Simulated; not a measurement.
# Sb, r2SCAN: a self-consistent calculation at fixed positions

Program: an electronic-structure code (development build), plane waves with its own PAW datasets. The cell is a known structure type with other elements put in, at an estimated volume. It was generated, and needn't be a real material.

## Input

Lengths are in Å, energies in eV and positions fractional. Keys for the starting density, mixing and convergence are left out.

```yaml
crystal:
  lattice:
    - [0.0, 2.428121, 2.428121]
    - [2.428121, 0.0, 2.428121]
    - [2.428121, 2.428121, 0.0]
  atoms:
    - { symbol: Sb, position: [0.0, 0.0, 0.0] }
kpoints:
  mp_grid: { grid: [6, 6, 6], shift: [0.0, 0.0, 0.0] }
magnetization:
  spin_polarized: false
scf:
  occupations: { method: fermi_dirac }
  lower_state_search: "off"
hamiltonian:
  pseudopotentials: { kind: paw }
  xc: r2scan
basis:
  ecutwfc: 500
```

## Result

- Free energy: -6498.6909 eV per cell, -6498.6909 eV per atom (its zero depends on the PAW datasets)
- Energy extrapolated to zero smearing: -6498.6750 eV per cell
- Valence electrons: 15
- k-points at the start of the run: 16
- Spin: not polarised

Electrons near each atom are the smooth valence density's integral over a sphere (radii in Å: Sb 1.40). The spheres may overlap, only waves up to 11 Å⁻¹ are summed, and the values aren't ionic charges.

| Atom | Electrons |
|---|---|
| Sb 1 | 12.89 |

Long-wave Fourier components of the smooth valence density, as its integral over the cell times exp(-iG·r), in electrons:

| h k l | d, Å | Re | Im |
|---|---|---|---|
| 0 0 1 | 2.804 | 8.31 | 0.00 |
| 0 1 0 | 2.804 | 8.31 | 0.00 |
| 1 0 0 | 2.804 | 8.31 | 0.00 |
| 1 1 1 | 2.804 | 8.31 | 0.00 |
| 0 1 1 | 2.428 | 7.24 | 0.00 |
| 1 0 1 | 2.428 | 7.24 | 0.00 |
| 1 1 0 | 2.428 | 7.24 | 0.00 |
| 0 1 -1 | 1.717 | 4.84 | 0.00 |
| 1 0 -1 | 1.717 | 4.84 | 0.00 |
| 1 1 2 | 1.717 | 4.84 | 0.00 |
| 1 2 1 | 1.717 | 4.84 | 0.00 |
| 1 -1 0 | 1.717 | 4.84 | 0.00 |
| 2 1 1 | 1.717 | 4.84 | 0.00 |
| 0 1 2 | 1.464 | 3.79 | 0.00 |

This state isn't known to be the ground state.
